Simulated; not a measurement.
# Cs4Sn2As4, PBE: a self-consistent calculation at fixed positions

Program: an electronic-structure code (development build), plane waves with its own PAW datasets. The cell is strained, with displaced atoms. It was generated, and needn't be a real material.

## Input

Lengths are in Å, energies in eV and positions fractional. Keys for the starting density, mixing and convergence are left out.

```yaml
crystal:
  lattice:
    - [0.028359, -0.106671, 6.915367]
    - [7.382401, -4.04089, 3.546893]
    - [7.332642, 4.000328, -3.487111]
  atoms:
    - { symbol: Cs, position: [0.351769, 0.995057, 0.701775] }
    - { symbol: Cs, position: [0.663024, 0.988571, 0.297802] }
    - { symbol: Cs, position: [0.158525, 0.686611, 0.007647] }
    - { symbol: Cs, position: [0.845031, 0.311855, 0.982905] }
    - { symbol: Sn, position: [0.227964, 0.496005, 0.484385] }
    - { symbol: Sn, position: [0.734849, 0.517, 0.481373] }
    - { symbol: As, position: [0.317861, 0.779141, 0.410074] }
    - { symbol: As, position: [0.657365, 0.233047, 0.567192] }
    - { symbol: As, position: [0.172638, 0.417462, 0.777944] }
    - { symbol: As, position: [0.806926, 0.589549, 0.208333] }
kpoints:
  mp_grid: { grid: [4, 3, 3], shift: [0.5, 0.5, 0.0] }
magnetization:
  spin_polarized: false
scf:
  occupations: { method: fermi_dirac }
  lower_state_search: "off"
hamiltonian:
  pseudopotentials: { kind: paw }
  xc: pbe
basis:
  ecutwfc: 420
```

## Result

- Free energy: -54160.2260 eV per cell, -5416.0226 eV per atom (its zero depends on the PAW datasets)
- Energy extrapolated to zero smearing: -54160.2234 eV per cell
- Valence electrons: 124
- k-points at the start of the run: 18
- Spin: not polarised

Electrons near each atom are the smooth valence density's integral over a sphere (radii in Å: Cs 1.40, Sn 1.40, As 1.40). The spheres may overlap, only waves up to 11 Å⁻¹ are summed, and the values aren't ionic charges.

| Atom | Electrons |
|---|---|
| Cs 1 | 6.69 |
| Cs 2 | 6.69 |
| Cs 3 | 6.69 |
| Cs 4 | 6.69 |
| Sn 5 | 12.29 |
| Sn 6 | 12.29 |
| As 7 | 14.00 |
| As 8 | 14.00 |
| As 9 | 13.97 |
| As 10 | 14.08 |

Long-wave Fourier components of the smooth valence density, as its integral over the cell times exp(-iG·r), in electrons:

| h k l | d, Å | Re | Im |
|---|---|---|---|
| 0 1 1 | 7.357 | 35.0 | 1.77 |
| 0 1 0 | 6.997 | -35.8 | 2.07 |
| 0 0 1 | 6.967 | -33.1 | -3.72 |
| 1 1 0 | 6.276 | -2.96 | -0.32 |
| 1 0 -1 | 6.237 | 0.23 | -0.27 |
| 1 1 -1 | 5.292 | -0.17 | 0.03 |
| 1 0 0 | 5.135 | -1.48 | -0.01 |
| 1 2 0 | 4.316 | 29.2 | 0.31 |
| 1 0 -2 | 4.276 | -26.0 | 0.98 |
| 1 1 1 | 4.216 | -24.6 | -3.72 |
| 1 -1 -1 | 4.206 | 23.7 | 2.78 |
| 0 2 1 | 4.181 | -24.5 | -1.19 |
| 0 1 2 | 4.162 | -24.0 | -4.40 |
| 1 2 1 | 4.016 | -3.29 | -0.25 |

This state isn't known to be the ground state.
